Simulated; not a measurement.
# V2Br6Rb2, PBE +U: a self-consistent calculation at fixed positions

Program: an electronic-structure code (development build), plane waves with its own PAW datasets. The cell is a known structure type with other elements put in, at an estimated volume. It was generated, and needn't be a real material.

## Input

Lengths are in Å, energies in eV and positions fractional. Keys for the starting density, mixing and convergence are left out.

```yaml
crystal:
  lattice:
    - [5.42025428, 0.0, 0.0]
    - [0.0, 5.42025428, 0.0]
    - [0.0, 0.0, 10.84050855]
  atoms:
    - { symbol: V, position: [0.0, 0.0, 0.0], spin: 2.0 }
    - { symbol: V, position: [0.0, 0.0, 0.5], spin: -2.0 }
    - { symbol: Br, position: [0.5, 0.0, 0.0] }
    - { symbol: Br, position: [0.5, 0.0, 0.5] }
    - { symbol: Br, position: [0.0, 0.5, 0.0] }
    - { symbol: Br, position: [0.0, 0.5, 0.5] }
    - { symbol: Br, position: [0.0, 0.0, 0.25] }
    - { symbol: Br, position: [0.0, 0.0, 0.75] }
    - { symbol: Rb, position: [0.5, 0.5, 0.25] }
    - { symbol: Rb, position: [0.5, 0.5, 0.75] }
kpoints:
  mp_grid: { grid: [4, 4, 2], shift: [0.5, 0.5, 0.0] }
magnetization:
  spin_polarized: true
scf:
  occupations: { method: fermi_dirac, width: 0.0815 }
hamiltonian:
  pseudopotentials: { kind: paw }
  xc: pbe
  hubbard:
    sites: [{ species: V, l: d, u_eff: 5.8 }]
    projectors: all-electron-ortho-atomic
basis:
  ecutwfc: 420
```

## Result

- Free energy: -29066.8347 eV per cell, -2906.6835 eV per atom (its zero depends on the PAW datasets)
- Energy extrapolated to zero smearing: -29066.8347 eV per cell
- Valence electrons: 86
- k-points at the start of the run: 6
- Spin: collinear
- Total spin moment of the cell: about 0.0 μB

Electrons near each atom are the smooth valence density's integral over a sphere (radii in Å: V 1.40, Br 1.40, Rb 1.40). The spheres may overlap, only waves up to 11 Å⁻¹ are summed, and the values aren't ionic charges. The spin moments are the program's own, from other spheres that don't overlap.

| Atom | Electrons | Spin moment, μB |
|---|---|---|
| V 1 | 11.62 | 2.66 |
| V 2 | 11.62 | -2.66 |
| Br 3 | 6.14 | -0.01 |
| Br 4 | 6.14 | 0.01 |
| Br 5 | 6.14 | -0.01 |
| Br 6 | 6.14 | 0.01 |
| Br 7 | 6.14 | 0.00 |
| Br 8 | 6.14 | 0.00 |
| Rb 9 | 7.42 | 0.00 |
| Rb 10 | 7.42 | 0.00 |

Long-wave Fourier components of the smooth valence density, as its integral over the cell times exp(-iG·r), in electrons:

| h k l | d, Å | Re | Im |
|---|---|---|---|
| 0 1 0 | 5.420 | 19.1 | 0.00 |
| 1 0 0 | 5.420 | 19.1 | 0.00 |
| 0 0 2 | 5.420 | 19.1 | 0.00 |
| 1 1 0 | 3.833 | 21.4 | 0.00 |
| 1 -1 0 | 3.833 | 21.4 | 0.00 |
| 0 1 2 | 3.833 | 21.4 | 0.00 |
| 0 1 -2 | 3.833 | 21.4 | 0.00 |
| 1 0 2 | 3.833 | 21.4 | 0.00 |
| 1 0 -2 | 3.833 | 21.4 | 0.00 |
| 1 1 2 | 3.129 | -10.4 | 0.00 |
| 1 1 -2 | 3.129 | -10.4 | 0.00 |
| 1 -1 2 | 3.129 | -10.4 | 0.00 |
| 1 -1 -2 | 3.129 | -10.4 | 0.00 |
| 0 2 0 | 2.710 | 36.5 | 0.00 |

This state isn't known to be the ground state.
